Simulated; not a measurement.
# Te2C6B2, PBE: a self-consistent calculation at fixed positions

Program: an electronic-structure code (development build), plane waves with its own PAW datasets. The cell is a known structure type with other elements put in, at an estimated volume. It was generated, and needn't be a real material.

## Input

Lengths are in Å, energies in eV and positions fractional. Keys for the starting density, mixing and convergence are left out.

```yaml
crystal:
  lattice:
    - [2.564977, 4.442666, 0.0]
    - [-2.564977, 4.442666, 0.0]
    - [0.0, -2.961777, 5.321029]
  atoms:
    - { symbol: Te, position: [0.0, 0.0, 0.0] }
    - { symbol: Te, position: [0.5, 0.5, 0.5] }
    - { symbol: C, position: [0.95, 0.25, 0.75] }
    - { symbol: C, position: [0.55, 0.95, 0.75] }
    - { symbol: C, position: [0.25, 0.55, 0.75] }
    - { symbol: C, position: [0.05, 0.75, 0.25] }
    - { symbol: C, position: [0.45, 0.05, 0.25] }
    - { symbol: C, position: [0.75, 0.45, 0.25] }
    - { symbol: B, position: [0.25, 0.25, 0.75] }
    - { symbol: B, position: [0.75, 0.75, 0.25] }
kpoints:
  mp_grid: { grid: [4, 4, 4], shift: [0.0, 0.0, 0.0] }
magnetization:
  spin_polarized: false
scf:
  occupations: { method: fermi_dirac }
  lower_state_search: "off"
hamiltonian:
  pseudopotentials: { kind: paw }
  xc: pbe
basis:
  ecutwfc: 420
```

## Result

- Free energy: -15759.2394 eV per cell, -1575.9239 eV per atom (its zero depends on the PAW datasets)
- Energy extrapolated to zero smearing: -15759.1513 eV per cell
- Valence electrons: 62
- k-points at the start of the run: 13
- Spin: not polarised

Electrons near each atom are the smooth valence density's integral over a sphere (radii in Å: Te 1.40, C 1.06, B 1.15). The spheres may overlap, only waves up to 11 Å⁻¹ are summed, and the values aren't ionic charges.

| Atom | Electrons |
|---|---|
| Te 1 | 14.28 |
| Te 2 | 14.28 |
| C 3 | 3.75 |
| C 4 | 3.75 |
| C 5 | 3.75 |
| C 6 | 3.75 |
| C 7 | 3.75 |
| C 8 | 3.75 |
| B 9 | 3.79 |
| B 10 | 3.79 |

Long-wave Fourier components of the smooth valence density, as its integral over the cell times exp(-iG·r), in electrons:

| h k l | d, Å | Re | Im |
|---|---|---|---|
| 0 1 -1 | 3.882 | 16.4 | 0.00 |
| 1 1 0 | 3.882 | 16.4 | 0.00 |
| 1 0 -1 | 3.882 | 16.4 | 0.00 |
| 0 1 1 | 2.969 | 22.8 | 0.00 |
| 1 0 1 | 2.969 | 22.8 | 0.00 |
| 1 1 -2 | 2.969 | 22.8 | 0.00 |
| 0 0 2 | 2.660 | 2.25 | 0.00 |
| 1 2 -1 | 2.565 | 12.7 | 0.00 |
| 2 1 -1 | 2.565 | 12.7 | 0.00 |
| 1 -1 0 | 2.565 | 12.7 | 0.00 |
| 1 2 -2 | 2.311 | 8.03 | 0.00 |
| 1 2 0 | 2.311 | -8.03 | 0.00 |
| 2 1 -2 | 2.311 | -8.03 | 0.00 |
| 1 -1 1 | 2.311 | -8.03 | 0.00 |

This state isn't known to be the ground state.
